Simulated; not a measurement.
# HgS4W, r2SCAN with spin-orbit coupling: a self-consistent calculation at fixed positions

Program: an electronic-structure code (development build), plane waves with its own PAW datasets. The cell is a known structure type with other elements put in, at an estimated volume. It was generated, and needn't be a real material.

## Input

Lengths are in Å, energies in eV and positions fractional. Keys for the starting density, mixing and convergence are left out.

```yaml
crystal:
  lattice:
    - [0.0, 0.0, 4.218052]
    - [5.591598, -5.591598, 2.109026]
    - [5.591598, 5.591598, -2.109026]
  atoms:
    - { symbol: Hg, position: [0.0, 0.0, 0.0] }
    - { symbol: S, position: [0.424, 0.014, 0.282] }
    - { symbol: S, position: [0.562, 0.282, 0.986] }
    - { symbol: S, position: [0.156, 0.986, 0.718] }
    - { symbol: S, position: [0.858, 0.718, 0.014] }
    - { symbol: W, position: [0.75, 0.5, 0.5], spin: 1, spin_axis: [0.0, 0.0, 1.0] }
kpoints:
  mp_grid: { grid: [5, 3, 3], shift: [0.5, 0.0, 0.0] }
magnetization:
  noncollinear: true
  spin_orbit: true
scf:
  occupations: { method: fermi_dirac }
hamiltonian:
  pseudopotentials: { kind: paw_fr }
  xc: r2scan
basis:
  ecutwfc: 500
```

## Result

- Free energy: -27784.0736 eV per cell, -4630.6789 eV per atom (its zero depends on the PAW datasets)
- Energy extrapolated to zero smearing: -27783.9795 eV per cell
- Valence electrons: 58
- k-points at the start of the run: 45
- Spin: spinor wavefunctions
- Total spin moment of the cell: about (0.0, 0.0, 0.0) μB

Electrons near each atom are the smooth valence density's integral over a sphere (radii in Å: Hg 1.40, S 1.32, W 1.40). The spheres may overlap, only waves up to 11 Å⁻¹ are summed, and the values aren't ionic charges. The spin moments are the program's own, under a smooth weight round each atom that overlaps its neighbours', so an atom can show some of a neighbour's spin and they needn't add up to the total.

| Atom | Electrons | Spin moment (x, y, z), μB |
|---|---|---|
| Hg 1 | 18.57 | 0.00, 0.00, -0.13 |
| S 2 | 4.88 | 0.00, 0.00, -0.89 |
| S 3 | 4.88 | 0.00, 0.00, -0.89 |
| S 4 | 4.88 | 0.00, 0.00, -0.89 |
| S 5 | 4.88 | 0.00, 0.00, -0.89 |
| W 6 | 11.87 | 0.00, 0.00, 2.88 |

Long-wave Fourier components of the smooth valence density, as its integral over the cell times exp(-iG·r), in electrons:

| h k l | d, Å | Re | Im |
|---|---|---|---|
| 0 0 1 | 7.908 | 14.6 | 0.00 |
| 0 1 0 | 7.908 | 14.6 | 0.00 |
| 0 1 1 | 5.592 | 24.5 | 0.00 |
| 0 1 -1 | 5.592 | 24.5 | 0.00 |
| 0 0 2 | 3.954 | 24.6 | 0.00 |
| 0 2 0 | 3.954 | 24.6 | 0.00 |
| 1 0 0 | 3.947 | 12.6 | 8.86 |
| 1 0 -1 | 3.947 | 12.6 | -8.86 |
| 1 1 0 | 3.947 | 12.6 | -8.86 |
| 1 1 -1 | 3.947 | 12.6 | 8.86 |
| 0 1 2 | 3.536 | -0.39 | 0.00 |
| 0 1 -2 | 3.536 | -3.00 | 0.00 |
| 0 2 1 | 3.536 | -3.00 | 0.00 |
| 0 2 -1 | 3.536 | -0.39 | 0.00 |

This state isn't known to be the ground state.
